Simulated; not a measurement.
# Pb2W2O8, a composed functional: a self-consistent calculation at fixed positions

Program: an electronic-structure code (development build), plane waves with its own PAW datasets. The cell is disordered. It was generated, and needn't be a real material.

## Input

Lengths are in Å, energies in eV and positions fractional. Keys for the starting density, mixing and convergence are left out.

```yaml
crystal:
  lattice:
    - [5.167127, 1.139869, 0.218381]
    - [-0.852383, 5.428107, -0.776318]
    - [0.753828, 1.229265, 6.128711]
  atoms:
    - { symbol: Pb, position: [0.608268, 0.423357, 0.067136] }
    - { symbol: Pb, position: [0.484281, 0.146232, 0.704668] }
    - { symbol: W, position: [0.878781, 0.955031, 0.234856] }
    - { symbol: W, position: [0.337308, 0.721928, 0.455514] }
    - { symbol: O, position: [0.020231, 0.209501, 0.885754] }
    - { symbol: O, position: [0.185796, 0.508489, 0.819913] }
    - { symbol: O, position: [0.371524, 0.035327, 0.109456] }
    - { symbol: O, position: [0.169052, 0.203494, 0.435858] }
    - { symbol: O, position: [0.126321, 0.367464, 0.129911] }
    - { symbol: O, position: [0.818832, 0.857983, 0.823555] }
    - { symbol: O, position: [0.93098, 0.514398, 0.391034] }
    - { symbol: O, position: [0.859074, 0.417007, 0.691559] }
kpoints:
  mp_grid: { grid: [4, 3, 3], shift: [0.0, 0.5, 0.0] }
magnetization:
  spin_polarized: false
scf:
  occupations: { method: fermi_dirac }
  lower_state_search: "off"
hamiltonian:
  pseudopotentials: { kind: paw }
  xc:
    exchange: { pbe: { weight: 1.0, kappa: 1.282, mu: 0.2414 } }
    correlation: lyp
basis:
  ecutwfc: 420
```

## Result

- Free energy: -49251.0653 eV per cell, -4104.2554 eV per atom (its zero depends on the PAW datasets)
- Energy extrapolated to zero smearing: -49250.8468 eV per cell
- Valence electrons: 104
- k-points at the start of the run: 19
- Spin: not polarised

Electrons near each atom are the smooth valence density's integral over a sphere (radii in Å: Pb 1.40, W 1.40, O 0.95). The spheres may overlap, only waves up to 11 Å⁻¹ are summed, and the values aren't ionic charges.

| Atom | Electrons |
|---|---|
| Pb 1 | 11.88 |
| Pb 2 | 11.87 |
| W 3 | 11.65 |
| W 4 | 11.73 |
| O 5 | 5.36 |
| O 6 | 5.36 |
| O 7 | 5.40 |
| O 8 | 5.33 |
| O 9 | 5.33 |
| O 10 | 5.32 |
| O 11 | 5.31 |
| O 12 | 5.33 |

Long-wave Fourier components of the smooth valence density, as the integral over the cell of the density times exp(-iG·r), in electrons:

| h k l | d, Å | Re | Im |
|---|---|---|---|
| 0 0 1 | 6.168 | 3.05 | -2.68 |
| 0 1 0 | 5.539 | -1.82 | -13.3 |
| 1 0 0 | 5.184 | 3.59 | -2.74 |
| 1 0 1 | 4.422 | -1.21 | 3.96 |
| 0 1 1 | 4.176 | 6.31 | -13.4 |
| 0 1 -1 | 4.069 | -8.41 | -8.14 |
| 1 1 0 | 3.880 | -5.68 | 0.61 |
| 1 -1 0 | 3.696 | -1.79 | 1.61 |
| 1 0 -1 | 3.631 | 0.66 | 13.3 |
| 1 1 1 | 3.562 | -3.49 | -4.45 |
| 1 -1 1 | 3.358 | 14.4 | -12.2 |
| 0 0 2 | 3.084 | -6.22 | -0.06 |
| 1 1 -1 | 3.063 | 6.16 | 11.8 |
| 1 -1 -1 | 3.011 | 8.75 | 6.33 |

This state isn't known to be the ground state.
